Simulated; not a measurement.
# Tl2Na2, a composed functional: a self-consistent calculation at fixed positions

Program: an electronic-structure code (development build), plane waves with its own PAW datasets. The cell matches entry 1541020 of the Crystallography Open Database, at 0.974 times its volume per atom.

## Input

Lengths are in Å, energies in eV and positions fractional. Keys for the starting density, mixing and convergence are left out.

```yaml
crystal:
  lattice:
    - [0.0, 3.70269705, 3.70269705]
    - [3.70269705, 0.0, 3.70269705]
    - [3.70269705, 3.70269705, 0.0]
  atoms:
    - { symbol: Tl, position: [0.5, 0.5, 0.5] }
    - { symbol: Tl, position: [0.75, 0.75, 0.75] }
    - { symbol: Na, position: [0.0, 0.0, 0.0] }
    - { symbol: Na, position: [0.25, 0.25, 0.25] }
kpoints:
  mp_grid: { grid: [4, 4, 4], shift: [0.0, 0.0, 0.0] }
magnetization:
  spin_polarized: false
scf:
  occupations: { method: fermi_dirac }
  lower_state_search: "off"
hamiltonian:
  pseudopotentials: { kind: paw }
  xc: { exchange: { slater: 0.17, rpw86: 0.83 }, correlation: lyp }
basis:
  ecutwfc: 420
```

## Result

- Free energy: -25840.9496 eV per cell, -6460.2374 eV per atom (its zero depends on the PAW datasets)
- Energy extrapolated to zero smearing: -25840.9177 eV per cell
- Valence electrons: 44
- k-points at the start of the run: 8
- Spin: not polarised

Electrons near each atom are the smooth valence density's integral over a sphere (radii in Å: Tl 1.40, Na 1.40). The spheres may overlap, only waves up to 11 Å⁻¹ are summed, and the values aren't ionic charges.

| Atom | Electrons |
|---|---|
| Tl 1 | 11.34 |
| Tl 2 | 11.34 |
| Na 3 | 8.31 |
| Na 4 | 8.31 |

Long-wave Fourier components of the smooth valence density, as its integral over the cell times exp(-iG·r), in electrons:

| h k l | d, Å | Re | Im |
|---|---|---|---|
| 0 0 1 | 4.276 | -1.87 | 1.87 |
| 0 1 0 | 4.276 | -1.87 | 1.87 |
| 1 0 0 | 4.276 | -1.87 | 1.87 |
| 1 1 1 | 4.276 | -1.87 | -1.87 |
| 0 1 -1 | 2.618 | 24.1 | 0.00 |
| 1 0 -1 | 2.618 | 24.1 | 0.00 |
| 1 1 2 | 2.618 | 24.1 | 0.00 |
| 1 2 1 | 2.618 | 24.1 | 0.00 |
| 1 -1 0 | 2.618 | 24.1 | 0.00 |
| 2 1 1 | 2.618 | 24.1 | 0.00 |
| 0 1 2 | 2.233 | 1.18 | 1.18 |
| 0 2 1 | 2.233 | 1.18 | 1.18 |
| 1 0 2 | 2.233 | 1.18 | 1.18 |
| 1 2 2 | 2.233 | 1.18 | -1.18 |

This state isn't known to be the ground state.
